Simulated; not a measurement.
# Pa4, a composed functional: a self-consistent calculation at fixed positions

Program: an electronic-structure code (development build), plane waves with its own PAW datasets. The cell is a known structure type with other elements put in, at an estimated volume. It was generated, and needn't be a real material.

## Input

Lengths are in Å, energies in eV and positions fractional. Keys for the starting density, mixing and convergence are left out.

```yaml
crystal:
  lattice:
    - [1.652693, 2.862547, 0.0]
    - [-1.652693, 2.862547, 0.0]
    - [0.0, 0.0, 10.703972]
  atoms:
    - { symbol: Pa, position: [0.0, 0.0, 0.0] }
    - { symbol: Pa, position: [0.0, 0.0, 0.5] }
    - { symbol: Pa, position: [0.33333, 0.33334, 0.75] }
    - { symbol: Pa, position: [0.66666, 0.66667, 0.25] }
kpoints:
  mp_grid: { grid: [6, 6, 2], shift: [0.0, 0.0, 0.0] }
magnetization:
  spin_polarized: false
scf:
  occupations: { method: fermi_dirac }
  lower_state_search: "off"
hamiltonian:
  pseudopotentials: { kind: paw }
  xc: { exchange: r2scan, correlation: pbesol }
basis:
  ecutwfc: 500
```

## Result

- Free energy: -54692.8048 eV per cell, -13673.2012 eV per atom (its zero depends on the PAW datasets)
- Energy extrapolated to zero smearing: -54692.6782 eV per cell
- Valence electrons: 52
- k-points at the start of the run: 14
- Spin: not polarised

Electrons near each atom are the smooth valence density's integral over a sphere (radii in Å: Pa 1.40). The spheres may overlap, only waves up to 11 Å⁻¹ are summed, and the values aren't ionic charges.

| Atom | Electrons |
|---|---|
| Pa 1 | 9.96 |
| Pa 2 | 9.96 |
| Pa 3 | 9.96 |
| Pa 4 | 9.96 |

Long-wave Fourier components of the smooth valence density, as its integral over the cell times exp(-iG·r), in electrons:

| h k l | d, Å | Re | Im |
|---|---|---|---|
| 0 1 0 | 2.862 | 4.27 | 0.00 |
| 1 0 0 | 2.862 | 4.27 | 0.00 |
| 1 1 0 | 2.862 | 4.27 | 0.00 |
| 0 1 1 | 2.765 | 6.83 | 0.00 |
| 0 1 -1 | 2.765 | -6.83 | 0.00 |
| 1 0 1 | 2.765 | 6.83 | 0.00 |
| 1 0 -1 | 2.765 | -6.83 | 0.00 |
| 1 1 1 | 2.765 | -6.83 | 0.00 |
| 1 1 -1 | 2.765 | 6.83 | 0.00 |
| 0 0 4 | 2.676 | 14.5 | 0.00 |
| 0 1 2 | 2.524 | 9.49 | 0.00 |
| 0 1 -2 | 2.524 | 9.49 | 0.00 |
| 1 0 2 | 2.524 | 9.49 | 0.00 |
| 1 0 -2 | 2.524 | 9.49 | 0.00 |

This state isn't known to be the ground state.
